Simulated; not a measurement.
# Te2Th2, r2SCAN: a self-consistent calculation at fixed positions

Program: an electronic-structure code (development build), plane waves with its own PAW datasets. The cell is a crystal's, with a point defect. It was generated, and needn't be a real material.

## Input

Lengths are in Å, energies in eV and positions fractional. Keys for the starting density, mixing and convergence are left out.

```yaml
crystal:
  lattice:
    - [3.945485, 0.083504, -3.759039]
    - [0.047119, 4.000997, -0.036385]
    - [3.907648, 0.010734, 3.721202]
  atoms:
    - { symbol: Te, position: [0.999673, 0.011318, 0.024239] }
    - { symbol: Th, position: [0.510552, 0.995248, 0.509088] }
    - { symbol: Th, position: [0.993629, 0.501012, 0.509467] }
    - { symbol: Te, position: [0.491263, 0.502857, 0.00088] }
kpoints:
  mp_grid: { grid: [4, 5, 4], shift: [0.0, 0.5, 0.5] }
magnetization:
  spin_polarized: false
scf:
  occupations: { method: fermi_dirac }
  lower_state_search: "off"
hamiltonian:
  pseudopotentials: { kind: paw }
  xc: r2scan
basis:
  ecutwfc: 500
```

## Result

- Free energy: -40480.8533 eV per cell, -10120.2133 eV per atom (its zero depends on the PAW datasets)
- Energy extrapolated to zero smearing: -40480.7972 eV per cell
- Valence electrons: 56
- k-points at the start of the run: 40
- Spin: not polarised

Electrons near each atom are the smooth valence density's integral over a sphere (radii in Å: Te 1.40, Th 1.40). The spheres may overlap, only waves up to 11 Å⁻¹ are summed, and the values aren't ionic charges.

| Atom | Electrons |
|---|---|
| Te 1 | 14.16 |
| Th 2 | 8.61 |
| Th 3 | 8.61 |
| Te 4 | 14.15 |

Long-wave Fourier components of the smooth valence density, as its integral over the cell times exp(-iG·r), in electrons:

| h k l | d, Å | Re | Im |
|---|---|---|---|
| 1 0 0 | 5.441 | 0.03 | 0.19 |
| 0 0 1 | 5.390 | 10.0 | -1.14 |
| 0 1 0 | 4.000 | -0.03 | -0.39 |
| 1 0 1 | 3.926 | -0.16 | -2.95 |
| 1 0 -1 | 3.740 | -0.09 | 0.46 |
| 1 1 0 | 3.270 | 11.4 | -0.32 |
| 0 1 1 | 3.216 | -0.25 | -2.14 |
| 0 1 -1 | 3.208 | -0.02 | 0.78 |
| 1 -1 0 | 3.178 | 11.5 | 1.66 |
| 1 1 1 | 2.835 | 24.1 | -2.06 |
| 1 -1 1 | 2.769 | 23.5 | -0.61 |
| 1 1 -1 | 2.757 | 23.4 | 1.44 |
| 2 0 0 | 2.721 | 22.9 | 0.83 |
| 1 -1 -1 | 2.707 | 22.6 | 2.76 |

This state isn't known to be the ground state.
